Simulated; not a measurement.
# F6Si2, HSE06: a self-consistent calculation at fixed positions

Program: an electronic-structure code (development build), plane waves with its own PAW datasets. The cell is a known structure type with other elements put in, at an estimated volume. It was generated, and needn't be a real material.

## Input

Lengths are in Å, energies in eV and positions fractional. Keys for the starting density, mixing and convergence are left out.

```yaml
crystal:
  lattice:
    - [2.539532, 4.379579, 0.0]
    - [2.539532, -4.379579, 0.0]
    - [1.822879, 0.0, -5.451813]
  atoms:
    - { symbol: F, position: [0.7416, 0.7416, 0.7428] }
    - { symbol: F, position: [0.2584, 0.2584, 0.2572] }
    - { symbol: F, position: [0.42083, 0.10837, 0.7701] }
    - { symbol: F, position: [0.89163, 0.57917, 0.2299] }
    - { symbol: F, position: [0.57917, 0.89163, 0.2299] }
    - { symbol: F, position: [0.10837, 0.42083, 0.7701] }
    - { symbol: Si, position: [0.4523, 0.4523, 0.6622] }
    - { symbol: Si, position: [0.5477, 0.5477, 0.3378] }
kpoints:
  mp_grid: { grid: [3, 3, 2], shift: [0, 0, 0] }
magnetization:
  spin_polarized: false
scf:
  occupations: { method: fermi_dirac }
hamiltonian:
  pseudopotentials: { kind: paw }
  xc: hse06
basis:
  ecutwfc: 420
```

## Result

The hybrid ran on the mesh above. Its free energy and density were then corrected to a 4×4×4 mesh, by adding the change that a PBE run showed between the two meshes.

- Free energy: -6123.3991 eV per cell, -765.4249 eV per atom (its zero depends on the PAW datasets)
- Valence electrons: 50
- k-points at the start of the run: 8
- Spin: not polarised

Electrons near each atom are the smooth valence density's integral over a sphere (radii in Å: F 0.96, Si 1.40). The spheres may overlap, only waves up to 11 Å⁻¹ are summed, and the values aren't ionic charges.

| Atom | Electrons |
|---|---|
| F 1 | 6.76 |
| F 2 | 6.76 |
| F 3 | 6.76 |
| F 4 | 6.76 |
| F 5 | 6.76 |
| F 6 | 6.76 |
| Si 7 | 6.23 |
| Si 8 | 6.23 |

Long-wave Fourier components of the smooth valence density, as its integral over the cell times exp(-iG·r), in electrons:

| h k l | d, Å | Re | Im |
|---|---|---|---|
| 0 0 1 | 5.452 | 0.10 | 0.00 |
| 1 -1 0 | 4.380 | 6.67 | 0.00 |
| 0 1 0 | 4.221 | -5.35 | 0.00 |
| 1 0 0 | 4.221 | -5.35 | 0.00 |
| 0 1 1 | 3.904 | 3.66 | 0.00 |
| 1 0 1 | 3.904 | 3.66 | 0.00 |
| 1 -1 1 | 3.414 | -3.24 | 0.00 |
| 1 -1 -1 | 3.414 | -3.24 | 0.00 |
| 0 1 -1 | 2.963 | -0.39 | 0.00 |
| 1 0 -1 | 2.963 | -0.39 | 0.00 |
| 0 0 2 | 2.726 | -30.6 | 0.00 |
| 0 1 2 | 2.650 | 5.09 | 0.00 |
| 1 0 2 | 2.650 | 5.09 | 0.00 |
| 1 1 1 | 2.518 | -5.71 | 0.00 |

This state isn't known to be the ground state.
